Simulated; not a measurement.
# Sb8Sm2Ir2, r2SCAN: a self-consistent calculation at fixed positions

Program: an electronic-structure code (development build), plane waves with its own PAW datasets. The cell is a crystal's, with a point defect. It was generated, and needn't be a real material.

## Input

Lengths are in Å, energies in eV and positions fractional. Keys for the starting density, mixing and convergence are left out.

```yaml
crystal:
  lattice:
    - [4.557465, -0.002876, -0.023408]
    - [2.284109, -8.454376, -0.060534]
    - [0.037486, -0.041823, -7.197279]
  atoms:
    - { symbol: Sb, position: [0.382027, 0.246754, 0.754997] }
    - { symbol: Sm, position: [0.633078, 0.743776, 0.249568] }
    - { symbol: Ir, position: [0.712799, 0.562678, 0.743155] }
    - { symbol: Ir, position: [0.273536, 0.444496, 0.247996] }
    - { symbol: Sb, position: [0.186097, 0.633206, 0.949125] }
    - { symbol: Sb, position: [0.82307, 0.366037, 0.457724] }
    - { symbol: Sb, position: [0.819244, 0.372998, 0.047785] }
    - { symbol: Sb, position: [0.193104, 0.63099, 0.543177] }
    - { symbol: Sb, position: [0.562973, 0.871481, 0.7431] }
    - { symbol: Sm, position: [0.440831, 0.127731, 0.2501] }
    - { symbol: Sb, position: [0.008629, 0.998001, 0.993647] }
    - { symbol: Sb, position: [0.001464, 0.999186, 0.492559] }
kpoints:
  mp_grid: { grid: [4, 2, 3], shift: [0.0, 0.0, 0.5] }
magnetization:
  spin_polarized: false
scf:
  occupations: { method: methfessel_paxton, width: 0.1005 }
hamiltonian:
  pseudopotentials: { kind: paw }
  xc: r2scan
basis:
  ecutwfc: 500
```

## Result

- Free energy: -92398.0641 eV per cell, -7699.8387 eV per atom (its zero depends on the PAW datasets)
- Energy extrapolated to zero smearing: -92398.0690 eV per cell
- Valence electrons: 186
- k-points at the start of the run: 14
- Spin: not polarised

Electrons near each atom are the smooth valence density's integral over a sphere (radii in Å: Sb 1.40, Sm 1.40, Ir 1.40). The spheres may overlap, only waves up to 11 Å⁻¹ are summed, and the values aren't ionic charges.

| Atom | Electrons |
|---|---|
| Sb 1 | 12.99 |
| Sm 2 | 13.75 |
| Ir 3 | 16.17 |
| Ir 4 | 16.23 |
| Sb 5 | 13.24 |
| Sb 6 | 13.21 |
| Sb 7 | 13.22 |
| Sb 8 | 13.26 |
| Sb 9 | 13.11 |
| Sm 10 | 13.91 |
| Sb 11 | 13.13 |
| Sb 12 | 13.17 |

Long-wave Fourier components of the smooth valence density, as its integral over the cell times exp(-iG·r), in electrons:

| h k l | d, Å | Re | Im |
|---|---|---|---|
| 0 1 0 | 8.453 | -19.9 | 1.22 |
| 0 0 1 | 7.197 | -0.92 | -1.07 |
| 0 1 1 | 5.511 | -13.9 | -0.06 |
| 0 1 -1 | 5.449 | 13.7 | -1.01 |
| 1 1 0 | 4.402 | -0.82 | -0.78 |
| 1 0 0 | 4.399 | -1.37 | -0.57 |
| 0 2 0 | 4.226 | 14.6 | -1.93 |
| 1 1 1 | 3.777 | 6.23 | 1.88 |
| 1 0 1 | 3.765 | -5.47 | -3.07 |
| 1 0 -1 | 3.742 | 6.13 | 0.71 |
| 1 1 -1 | 3.733 | -6.84 | -0.47 |
| 0 2 1 | 3.663 | 6.79 | -0.84 |
| 0 2 -1 | 3.626 | -6.69 | 1.44 |
| 0 0 2 | 3.598 | -9.65 | 0.42 |

This state isn't known to be the ground state.
